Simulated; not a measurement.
# Ge2DyRh2, r2SCAN +U: a self-consistent calculation at fixed positions

Program: an electronic-structure code (development build), plane waves with its own PAW datasets. The cell is a known structure type with other elements put in, at an estimated volume. It was generated, and needn't be a real material.

## Input

Lengths are in Å, energies in eV and positions fractional. Keys for the starting density, mixing and convergence are left out.

```yaml
crystal:
  lattice:
    - [0.0, 4.09957968, 0.0]
    - [4.09957968, 0.0, 0.0]
    - [2.04979034, 2.04979034, -5.16031041]
  atoms:
    - { symbol: Ge, position: [0.372, 0.372, 0.256] }
    - { symbol: Ge, position: [0.628, 0.628, 0.744] }
    - { symbol: Dy, position: [0.0, 0.0, 0.0], spin: 5.0 }
    - { symbol: Rh, position: [0.75, 0.25, 0.5], spin: 1.0 }
    - { symbol: Rh, position: [0.25, 0.75, 0.5], spin: 1.0 }
kpoints:
  mp_grid: { grid: [5, 5, 4], shift: [0.0, 0.0, 0.5] }
magnetization:
  spin_polarized: true
scf:
  occupations: { method: methfessel_paxton, width: 0.0422 }
hamiltonian:
  pseudopotentials: { kind: paw }
  xc: r2scan
  hubbard:
    projectors: all-electron-ortho-atomic
    sites:
      - { species: Dy, l: f, u_eff: 3.29 }
      - { species: Rh, l: d, u_eff: 1.76 }
basis:
  ecutwfc: 500
```

## Result

- Free energy: -32056.6025 eV per cell, -6411.3205 eV per atom (its zero depends on the PAW datasets)
- Energy extrapolated to zero smearing: -32056.6024 eV per cell
- Valence electrons: 82
- k-points at the start of the run: 30
- Spin: collinear
- Total spin moment of the cell: about 5.0 μB

Electrons near each atom are the smooth valence density's integral over a sphere (radii in Å: Ge 1.40, Dy 1.40, Rh 1.40). The spheres may overlap, only waves up to 11 Å⁻¹ are summed, and the values aren't ionic charges. The spin moments are the program's own, from other spheres that don't overlap.

| Atom | Electrons | Spin moment, μB |
|---|---|---|
| Ge 1 | 13.48 | -0.01 |
| Ge 2 | 13.48 | -0.01 |
| Dy 3 | 17.69 | 5.02 |
| Rh 4 | 16.59 | -0.02 |
| Rh 5 | 16.59 | -0.02 |

Long-wave Fourier components of the smooth valence density, as its integral over the cell times exp(-iG·r), in electrons:

| h k l | d, Å | Re | Im |
|---|---|---|---|
| 0 0 1 | 5.160 | -13.3 | 0.00 |
| 0 1 1 | 3.810 | -0.68 | 0.00 |
| 1 0 0 | 3.810 | -0.67 | 0.00 |
| 1 0 1 | 3.810 | -0.68 | 0.00 |
| 0 1 0 | 3.810 | -0.67 | 0.00 |
| 1 1 1 | 2.899 | 10.1 | 0.00 |
| 1 -1 0 | 2.899 | 10.1 | 0.00 |
| 0 1 2 | 2.635 | 24.6 | 0.00 |
| 1 0 2 | 2.635 | 24.6 | 0.00 |
| 1 0 -1 | 2.635 | 24.6 | 0.00 |
| 0 1 -1 | 2.635 | 24.6 | 0.00 |
| 0 0 2 | 2.580 | 11.9 | 0.00 |
| 1 1 0 | 2.527 | 28.4 | 0.00 |
| 1 1 2 | 2.527 | 28.4 | 0.00 |

This state isn't known to be the ground state. An open f shell has many self-consistent states, and a run often ends in a higher one.
